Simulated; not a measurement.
# W2Rh6, r2SCAN with spin-orbit coupling: a self-consistent calculation at fixed positions

Program: an electronic-structure code (development build), plane waves with its own PAW datasets. The cell is a known structure type with other elements put in, then strained and with its atoms displaced. It was generated, and needn't be a real material.

## Input

Lengths are in Å, energies in eV and positions fractional. Keys for the starting density, mixing and convergence are left out.

```yaml
crystal:
  lattice:
    - [2.659141, 4.644503, -0.00048]
    - [-2.706967, 4.672116, -0.014846]
    - [0.011454, -0.007054, 4.218021]
  atoms:
    - { symbol: W, position: [0.350198, 0.305997, 0.246494], spin: 1, spin_axis: [0.00272, -0.00167, 0.99999] }
    - { symbol: W, position: [0.682408, 0.680276, 0.713847], spin: 1, spin_axis: [0.00272, -0.00167, 0.99999] }
    - { symbol: Rh, position: [0.90341, 0.834669, 0.24458], spin: 1, spin_axis: [0.00272, -0.00167, 0.99999] }
    - { symbol: Rh, position: [0.164591, 0.68803, 0.795559], spin: 1, spin_axis: [0.00272, -0.00167, 0.99999] }
    - { symbol: Rh, position: [0.397406, 0.779105, 0.232427], spin: 1, spin_axis: [0.00272, -0.00167, 0.99999] }
    - { symbol: Rh, position: [0.151324, 0.17047, 0.707959], spin: 1, spin_axis: [0.00272, -0.00167, 0.99999] }
    - { symbol: Rh, position: [0.814794, 0.345978, 0.208431], spin: 1, spin_axis: [0.00272, -0.00167, 0.99999] }
    - { symbol: Rh, position: [0.646926, 0.193805, 0.757799], spin: 1, spin_axis: [0.00272, -0.00167, 0.99999] }
kpoints:
  mp_grid: { grid: [4, 4, 4], shift: [0.5, 0.5, 0.0] }
magnetization:
  noncollinear: true
  spin_orbit: true
scf:
  occupations: { method: fermi_dirac }
hamiltonian:
  pseudopotentials: { kind: paw_fr }
  xc: r2scan
basis:
  ecutwfc: 500
```

## Result

- Free energy: -59195.1278 eV per cell, -7399.3910 eV per atom (its zero depends on the PAW datasets)
- Energy extrapolated to zero smearing: -59195.0269 eV per cell
- Valence electrons: 130
- k-points at the start of the run: 64
- Spin: spinor wavefunctions, with every site's spin moment under 0.01 μB

Electrons near each atom are the smooth valence density's integral over a sphere (radii in Å: W 1.40, Rh 1.40). The spheres may overlap, only waves up to 11 Å⁻¹ are summed, and the values aren't ionic charges.

| Atom | Electrons |
|---|---|
| W 1 | 12.74 |
| W 2 | 12.76 |
| Rh 3 | 16.93 |
| Rh 4 | 17.00 |
| Rh 5 | 17.08 |
| Rh 6 | 16.74 |
| Rh 7 | 17.02 |
| Rh 8 | 16.90 |

Long-wave Fourier components of the smooth valence density, as the integral over the cell of the density times exp(-iG·r), in electrons:

| h k l | d, Å | Re | Im |
|---|---|---|---|
| 0 1 0 | 4.670 | -0.21 | 1.45 |
| 1 1 0 | 4.658 | 9.62 | 0.69 |
| 1 0 0 | 4.629 | 2.09 | 1.25 |
| 0 0 1 | 4.218 | 4.27 | -0.71 |
| 0 1 -1 | 3.140 | -10.5 | -0.47 |
| 1 1 -1 | 3.132 | 10.6 | 6.59 |
| 1 0 1 | 3.123 | 6.25 | 2.38 |
| 1 1 1 | 3.122 | 2.43 | 1.20 |
| 0 1 1 | 3.121 | 4.65 | 5.21 |
| 1 0 -1 | 3.113 | -4.95 | -1.36 |
| 1 2 0 | 2.700 | -6.28 | 7.07 |
| 1 -1 0 | 2.683 | -4.58 | -4.31 |
| 2 1 0 | 2.676 | -2.28 | 7.87 |
| 0 2 0 | 2.335 | -38.5 | -0.86 |

This state isn't known to be the ground state.
